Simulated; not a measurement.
# Ru4As8, PBEsol: a self-consistent calculation at fixed positions

Program: an electronic-structure code (development build), plane waves with its own PAW datasets. The cell is a known structure type with other elements put in, then strained and with its atoms displaced. It was generated, and needn't be a real material.

## Input

Lengths are in Å, energies in eV and positions fractional. Keys for the starting density, mixing and convergence are left out.

```yaml
crystal:
  lattice:
    - [5.872377, 0.000355, 0.024459]
    - [0.000353, 5.860633, 0.038941]
    - [-2.613197, 0.03525, 5.407942]
  atoms:
    - { symbol: Ru, position: [0.273101, 0.001253, 0.290111] }
    - { symbol: Ru, position: [0.725553, 0.500635, 0.215315] }
    - { symbol: Ru, position: [0.726118, 0.998285, 0.709824] }
    - { symbol: Ru, position: [0.268464, 0.501211, 0.778028] }
    - { symbol: As, position: [0.340611, 0.364732, 0.172639] }
    - { symbol: As, position: [0.667835, 0.862108, 0.332398] }
    - { symbol: As, position: [0.659152, 0.631106, 0.820081] }
    - { symbol: As, position: [0.340438, 0.133713, 0.678507] }
    - { symbol: As, position: [0.146613, 0.638689, 0.363166] }
    - { symbol: As, position: [0.849606, 0.132954, 0.132819] }
    - { symbol: As, position: [0.847626, 0.365641, 0.641372] }
    - { symbol: As, position: [0.15913, 0.86855, 0.869572] }
kpoints:
  mp_grid: { grid: [4, 3, 4], shift: [0.5, 0.0, 0.5] }
magnetization:
  spin_polarized: false
scf:
  occupations: { method: gaussian, width: 0.0276 }
  lower_state_search: "off"
hamiltonian:
  pseudopotentials: { kind: paw }
  xc: pbesol
basis:
  ecutwfc: 420
```

## Result

- Free energy: -61772.0797 eV per cell, -5147.6733 eV per atom (its zero depends on the PAW datasets)
- Energy extrapolated to zero smearing: -61772.0778 eV per cell
- Valence electrons: 184
- k-points at the start of the run: 24
- Spin: not polarised

Electrons near each atom are the smooth valence density's integral over a sphere (radii in Å: Ru 1.40, As 1.40). The spheres may overlap, only waves up to 11 Å⁻¹ are summed, and the values aren't ionic charges.

| Atom | Electrons |
|---|---|
| Ru 1 | 15.86 |
| Ru 2 | 15.84 |
| Ru 3 | 15.88 |
| Ru 4 | 15.86 |
| As 5 | 14.60 |
| As 6 | 14.64 |
| As 7 | 14.63 |
| As 8 | 14.65 |
| As 9 | 14.47 |
| As 10 | 14.42 |
| As 11 | 14.48 |
| As 12 | 14.44 |

Long-wave Fourier components of the smooth valence density, as its integral over the cell times exp(-iG·r), in electrons:

| h k l | d, Å | Re | Im |
|---|---|---|---|
| 0 1 0 | 5.860 | 0.23 | 0.35 |
| 0 0 1 | 5.418 | -1.01 | 0.91 |
| 1 0 0 | 5.298 | -5.08 | 0.13 |
| 1 0 -1 | 5.023 | 0.08 | 0.03 |
| 0 1 1 | 4.005 | -3.64 | -1.69 |
| 0 1 -1 | 3.953 | -4.91 | -0.96 |
| 1 1 0 | 3.942 | -1.27 | -0.48 |
| 1 -1 0 | 3.919 | 1.42 | -1.09 |
| 1 -1 -1 | 3.826 | 23.5 | 0.89 |
| 1 1 -1 | 3.801 | 23.1 | -0.45 |
| 1 0 1 | 3.166 | 0.36 | -1.83 |
| 1 0 -2 | 2.991 | -7.23 | -0.57 |
| 2 0 -1 | 2.930 | 0.46 | 1.88 |
| 0 2 0 | 2.930 | 28.5 | -0.20 |

This state isn't known to be the ground state.
